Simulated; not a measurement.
# Co2TiSn, PBE: a self-consistent calculation at fixed positions

Program: an electronic-structure code (development build), plane waves with its own PAW datasets. The cell is a slab in vacuum. It was generated, and needn't be a real material.

## Input

Lengths are in Å, energies in eV and positions fractional. Keys for the starting density, mixing and convergence are left out.

```yaml
crystal:
  lattice:
    - [4.255349, 0.0, 0.0]
    - [-2.214637, -3.666601, 0.0]
    - [0.0, 0.0, 15.444483]
  atoms:
    - { symbol: Co, position: [0.485812, 0.645889, 0.205227] }
    - { symbol: Co, position: [0.147771, 0.840941, 0.082667] }
    - { symbol: Ti, position: [0.470471, 0.58213, 0.006841] }
    - { symbol: Sn, position: [0.750393, 0.182036, 0.146847] }
kpoints:
  mp_grid: { grid: [5, 5, 1], shift: [0.5, 0.5, 0.0] }
magnetization:
  spin_polarized: false
scf:
  occupations: { method: fermi_dirac }
  lower_state_search: "off"
hamiltonian:
  pseudopotentials: { kind: paw }
  xc: pbe
basis:
  ecutwfc: 420
```

## Result

- Free energy: -18771.2029 eV per cell, -4692.8007 eV per atom (its zero depends on the PAW datasets)
- Energy extrapolated to zero smearing: -18771.1017 eV per cell
- Valence electrons: 60
- k-points at the start of the run: 13
- Spin: not polarised

Electrons near each atom are the smooth valence density's integral over a sphere (radii in Å: Co 1.39, Ti 1.40, Sn 1.40). The spheres may overlap, only waves up to 11 Å⁻¹ are summed, and the values aren't ionic charges.

| Atom | Electrons |
|---|---|
| Co 1 | 16.51 |
| Co 2 | 16.64 |
| Ti 3 | 10.51 |
| Sn 4 | 12.57 |

Long-wave Fourier components of the smooth valence density, as its integral over the cell times exp(-iG·r), in electrons:

| h k l | d, Å | Re | Im |
|---|---|---|---|
| 0 0 1 | 15.444 | 39.2 | -35.9 |
| 0 0 2 | 7.722 | 2.02 | -35.8 |
| 0 0 3 | 5.148 | -12.0 | -10.7 |
| 0 0 4 | 3.861 | -0.61 | 3.93 |
| 1 -1 0 | 3.718 | 0.03 | 7.94 |
| 0 1 0 | 3.667 | -3.94 | 18.0 |
| 1 0 0 | 3.643 | -13.4 | -4.35 |
| 1 -1 1 | 3.615 | 7.04 | 1.56 |
| 1 -1 -1 | 3.615 | -9.27 | -2.27 |
| 0 1 1 | 3.567 | 9.01 | 13.4 |
| 0 1 -1 | 3.567 | -10.1 | 10.5 |
| 1 0 1 | 3.545 | -3.81 | 3.59 |
| 1 0 -1 | 3.545 | -5.36 | -15.1 |
| 1 -1 2 | 3.350 | -0.74 | -4.45 |

This state isn't known to be the ground state.
